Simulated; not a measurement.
# C3Ga3Sm3, r2SCAN: a self-consistent calculation at fixed positions

Program: an electronic-structure code (development build), plane waves with its own PAW datasets. The cell is a known structure type with other elements put in, at an estimated volume. It was generated, and needn't be a real material.

## Input

Lengths are in Å, energies in eV and positions fractional. Keys for the starting density, mixing and convergence are left out.

```yaml
crystal:
  lattice:
    - [3.50915776, 6.07803623, 0.0]
    - [-3.50915776, 6.07803623, 0.0]
    - [0.0, 0.0, 4.25799368]
  atoms:
    - { symbol: C, position: [0.2444, 0.7556, 0.5] }
    - { symbol: C, position: [0.7556, 0.0, 0.5] }
    - { symbol: C, position: [0.0, 0.2444, 0.5] }
    - { symbol: Ga, position: [0.0, 0.0, 0.0] }
    - { symbol: Ga, position: [0.3333, 0.3334, 0.5] }
    - { symbol: Ga, position: [0.6667, 0.6666, 0.5] }
    - { symbol: Sm, position: [0.57582, 0.42418, 0.0] }
    - { symbol: Sm, position: [0.42418, 0.0, 0.0] }
    - { symbol: Sm, position: [0.0, 0.57582, 0.0] }
kpoints:
  mp_grid: { grid: [3, 3, 4], shift: [0.0, 0.0, 0.0] }
magnetization:
  spin_polarized: false
scf:
  occupations: { method: fermi_dirac, width: 0.0143 }
  lower_state_search: standard
hamiltonian:
  pseudopotentials: { kind: paw }
  xc: r2scan
basis:
  ecutwfc: 500
```

## Result

- Free energy: -36875.9907 eV per cell, -4097.3323 eV per atom (its zero depends on the PAW datasets)
- Energy extrapolated to zero smearing: -36875.9841 eV per cell
- Valence electrons: 99
- k-points at the start of the run: 19 (the crystal's symmetry wasn't imposed)
- Spin: not polarised

Electrons near each atom are the smooth valence density's integral over a sphere (radii in Å: C 1.06, Ga 1.40, Sm 1.40). The spheres may overlap, only waves up to 11 Å⁻¹ are summed, and the values aren't ionic charges.

| Atom | Electrons |
|---|---|
| C 1 | 3.14 |
| C 2 | 3.14 |
| C 3 | 3.14 |
| Ga 4 | 11.72 |
| Ga 5 | 12.08 |
| Ga 6 | 12.08 |
| Sm 7 | 13.70 |
| Sm 8 | 13.70 |
| Sm 9 | 13.70 |

Long-wave Fourier components of the smooth valence density, as its integral over the cell times exp(-iG·r), in electrons:

| h k l | d, Å | Re | Im |
|---|---|---|---|
| 0 1 0 | 6.078 | -6.66 | 0.00 |
| 1 0 0 | 6.078 | -6.64 | 0.00 |
| 1 1 0 | 6.078 | -6.64 | 0.00 |
| 0 0 1 | 4.258 | 14.1 | 0.00 |
| 1 -1 0 | 3.509 | 15.4 | -11.9 |
| 1 2 0 | 3.509 | 15.4 | -11.9 |
| 2 1 0 | 3.509 | 15.4 | 12.0 |
| 0 1 1 | 3.487 | 8.96 | 0.01 |
| 0 1 -1 | 3.487 | 8.96 | -0.01 |
| 1 0 1 | 3.487 | 8.95 | 0.00 |
| 1 0 -1 | 3.487 | 8.96 | -0.01 |
| 1 1 1 | 3.487 | 8.95 | 0.00 |
| 1 1 -1 | 3.487 | 8.96 | -0.01 |
| 0 2 0 | 3.039 | 16.4 | 0.00 |

This state isn't known to be the ground state.
